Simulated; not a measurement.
# Fe4Yb2, PBE: a self-consistent calculation at fixed positions

Program: an electronic-structure code (development build), plane waves with its own PAW datasets. The cell is strained, with displaced atoms. It was generated, and needn't be a real material.

## Input

Lengths are in Å, energies in eV and positions fractional. Keys for the starting density, mixing and convergence are left out.

```yaml
crystal:
  lattice:
    - [-0.166972, 3.645528, 3.638248]
    - [3.525183, -0.102353, 3.573629]
    - [3.456536, 3.512262, -0.033707]
  atoms:
    - { symbol: Fe, position: [0.625996, 0.623267, 0.62838] }
    - { symbol: Fe, position: [0.125963, 0.617742, 0.620826] }
    - { symbol: Fe, position: [0.629832, 0.625319, 0.128317] }
    - { symbol: Fe, position: [0.629123, 0.139221, 0.618709] }
    - { symbol: Yb, position: [0.014752, 0.999355, 0.008535] }
    - { symbol: Yb, position: [0.252957, 0.252928, 0.248308] }
kpoints:
  mp_grid: { grid: [4, 4, 5], shift: [0.5, 0.5, 0.0] }
magnetization:
  spin_polarized: false
scf:
  occupations: { method: fermi_dirac }
  lower_state_search: "off"
hamiltonian:
  pseudopotentials: { kind: paw }
  xc: pbe
basis:
  ecutwfc: 420
```

## Result

- Free energy: -45510.5993 eV per cell, -7585.0999 eV per atom (its zero depends on the PAW datasets)
- Energy extrapolated to zero smearing: -45510.2875 eV per cell
- Valence electrons: 112
- k-points at the start of the run: 40
- Spin: not polarised

Electrons near each atom are the smooth valence density's integral over a sphere (radii in Å: Fe 1.40, Yb 1.40). The spheres may overlap, only waves up to 11 Å⁻¹ are summed, and the values aren't ionic charges.

| Atom | Electrons |
|---|---|
| Fe 1 | 15.80 |
| Fe 2 | 15.77 |
| Fe 3 | 15.80 |
| Fe 4 | 15.78 |
| Yb 5 | 22.23 |
| Yb 6 | 22.24 |

Long-wave Fourier components of the smooth valence density, as its integral over the cell times exp(-iG·r), in electrons:

| h k l | d, Å | Re | Im |
|---|---|---|---|
| 1 0 0 | 4.307 | 0.58 | -1.77 |
| 0 1 0 | 4.206 | -1.29 | -1.72 |
| 0 0 1 | 4.100 | 0.00 | -2.09 |
| 1 1 1 | 4.048 | 0.36 | -1.81 |
| 1 0 1 | 3.624 | 0.02 | -2.51 |
| 1 1 0 | 3.622 | 0.55 | -1.00 |
| 0 1 1 | 3.568 | 1.67 | -0.75 |
| 1 -1 0 | 2.630 | 30.0 | -2.07 |
| 1 0 -1 | 2.576 | 29.5 | -1.11 |
| 2 1 1 | 2.571 | 29.0 | -6.40 |
| 0 1 -1 | 2.553 | 29.4 | 2.09 |
| 1 2 1 | 2.508 | 28.9 | -0.34 |
| 1 1 2 | 2.463 | 28.3 | -1.33 |
| 2 0 1 | 2.233 | 26.0 | 23.5 |

This state isn't known to be the ground state.
